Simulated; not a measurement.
# Ge2Al2Br8, LDA with spin-orbit coupling: a self-consistent calculation at fixed positions

Program: an electronic-structure code (development build), plane waves with its own PAW datasets. The cell is a known structure type with other elements put in, at an estimated volume. It was generated, and needn't be a real material.

## Input

Lengths are in Å, energies in eV and positions fractional. Keys for the starting density, mixing and convergence are left out.

```yaml
crystal:
  lattice:
    - [5.785053, 0.0, 0.0]
    - [0.0, 5.785053, 0.0]
    - [0.0, 0.0, 10.702565]
  atoms:
    - { symbol: Ge, position: [0.5, 0.5, 0.5] }
    - { symbol: Ge, position: [0.5, 0.5, 0.0] }
    - { symbol: Al, position: [0.5, 0.0, 0.25] }
    - { symbol: Al, position: [0.0, 0.5, 0.75] }
    - { symbol: Br, position: [0.74091, 0.22883, 0.37257] }
    - { symbol: Br, position: [0.22883, 0.25909, 0.62743] }
    - { symbol: Br, position: [0.25909, 0.77117, 0.37257] }
    - { symbol: Br, position: [0.77117, 0.74091, 0.62743] }
    - { symbol: Br, position: [0.74091, 0.77117, 0.12743] }
    - { symbol: Br, position: [0.22883, 0.74091, 0.87257] }
    - { symbol: Br, position: [0.25909, 0.22883, 0.12743] }
    - { symbol: Br, position: [0.77117, 0.25909, 0.87257] }
kpoints:
  mp_grid: { grid: [3, 3, 2], shift: [0.5, 0.5, 0.5] }
magnetization:
  noncollinear: true
  spin_orbit: true
scf:
  occupations: { method: cold, width: 0.0395 }
hamiltonian:
  pseudopotentials: { kind: paw_fr }
  xc: lda
basis:
  ecutwfc: 420
```

## Result

- Free energy: -31014.4203 eV per cell, -2584.5350 eV per atom (its zero depends on the PAW datasets)
- Energy extrapolated to zero smearing: -31014.4192 eV per cell
- Valence electrons: 90
- k-points at the start of the run: 3
- Spin: spinor wavefunctions, with every site's spin moment under 0.01 μB

Electrons near each atom are the smooth valence density's integral over a sphere (radii in Å: Ge 1.40, Al 1.40, Br 1.40). The spheres may overlap, only waves up to 11 Å⁻¹ are summed, and the values aren't ionic charges.

| Atom | Electrons |
|---|---|
| Ge 1 | 12.89 |
| Ge 2 | 12.89 |
| Al 3 | 2.41 |
| Al 4 | 2.41 |
| Br 5 | 6.15 |
| Br 6 | 6.15 |
| Br 7 | 6.15 |
| Br 8 | 6.15 |
| Br 9 | 6.15 |
| Br 10 | 6.15 |
| Br 11 | 6.15 |
| Br 12 | 6.15 |

Long-wave Fourier components of the smooth valence density, as its integral over the cell times exp(-iG·r), in electrons:

| h k l | d, Å | Re | Im |
|---|---|---|---|
| 0 1 0 | 5.785 | -22.9 | 0.00 |
| 1 0 0 | 5.785 | -22.9 | 0.00 |
| 0 0 2 | 5.351 | 19.4 | 0.00 |
| 0 1 1 | 5.089 | 0.00 | -5.90 |
| 0 1 -1 | 5.089 | 0.00 | 5.90 |
| 1 0 1 | 5.089 | 0.00 | 5.90 |
| 1 0 -1 | 5.089 | 0.00 | -5.90 |
| 1 1 0 | 4.091 | 19.8 | 0.00 |
| 1 -1 0 | 4.091 | 19.8 | 0.00 |
| 0 1 2 | 3.928 | -21.9 | 0.00 |
| 0 1 -2 | 3.928 | -21.9 | 0.00 |
| 1 0 2 | 3.928 | -21.9 | 0.00 |
| 1 0 -2 | 3.928 | -21.9 | 0.00 |
| 1 1 2 | 3.250 | 21.3 | 25.8 |

A later search on this cell and these settings reached a lower state, so the state above isn't the ground state.
